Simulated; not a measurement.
# Pt2Sn2Hf2, a composed functional: a self-consistent calculation at fixed positions

Program: an electronic-structure code (development build), plane waves with its own PAW datasets. The cell is strained, with displaced atoms. It was generated, and needn't be a real material.

## Input

Lengths are in Å, energies in eV and positions fractional. Keys for the starting density, mixing and convergence are left out.

```yaml
crystal:
  lattice:
    - [-3.109797, 0.002301, 3.092891]
    - [3.148968, -0.002466, 3.132063]
    - [-0.004767, 6.176657, -0.000165]
  atoms:
    - { symbol: Pt, position: [0.976198, 0.007833, 0.500844] }
    - { symbol: Pt, position: [0.469597, 0.533172, 0.021777] }
    - { symbol: Sn, position: [0.01697, 0.989576, 0.981671] }
    - { symbol: Sn, position: [0.515446, 0.468839, 0.479654] }
    - { symbol: Hf, position: [0.984147, 0.527708, 0.260219] }
    - { symbol: Hf, position: [0.524215, 0.047991, 0.726708] }
kpoints:
  mp_grid: { grid: [4, 4, 3], shift: [0.5, 0.5, 0.0] }
magnetization:
  spin_polarized: false
scf:
  occupations: { method: gaussian, width: 0.0156 }
  lower_state_search: "off"
hamiltonian:
  pseudopotentials: { kind: paw }
  xc: { exchange: rpw86, correlation: pbe }
basis:
  ecutwfc: 420
```

## Result

- Free energy: -68932.9278 eV per cell, -11488.8213 eV per atom (its zero depends on the PAW datasets)
- Energy extrapolated to zero smearing: -68932.9274 eV per cell
- Valence electrons: 116
- k-points at the start of the run: 24
- Spin: not polarised

Electrons near each atom are the smooth valence density's integral over a sphere (radii in Å: Pt 1.40, Sn 1.40, Hf 1.40). The spheres may overlap, only waves up to 11 Å⁻¹ are summed, and the values aren't ionic charges.

| Atom | Electrons |
|---|---|
| Pt 1 | 17.27 |
| Pt 2 | 17.10 |
| Sn 3 | 12.56 |
| Sn 4 | 12.81 |
| Hf 5 | 24.52 |
| Hf 6 | 24.51 |

Long-wave Fourier components of the smooth valence density, as the integral over the cell of the density times exp(-iG·r), in electrons:

| h k l | d, Å | Re | Im |
|---|---|---|---|
| 0 0 1 | 6.177 | -5.01 | -2.44 |
| 0 1 0 | 4.441 | -0.17 | -1.77 |
| 1 0 0 | 4.386 | 0.23 | 4.65 |
| 0 1 -1 | 3.608 | -16.9 | -35.0 |
| 0 1 1 | 3.604 | 1.38 | 47.5 |
| 1 0 1 | 3.578 | -5.59 | -40.6 |
| 1 0 -1 | 3.574 | -3.46 | 27.3 |
| 1 -1 0 | 3.129 | 2.90 | -4.80 |
| 1 1 0 | 3.112 | 5.33 | 10.7 |
| 0 0 2 | 3.088 | 3.52 | -2.01 |
| 1 -1 1 | 2.793 | 1.30 | 1.91 |
| 1 -1 -1 | 2.790 | 4.57 | 5.02 |
| 1 1 -1 | 2.779 | 9.05 | -3.73 |
| 1 1 1 | 2.779 | -2.64 | -3.05 |

This state isn't known to be the ground state.
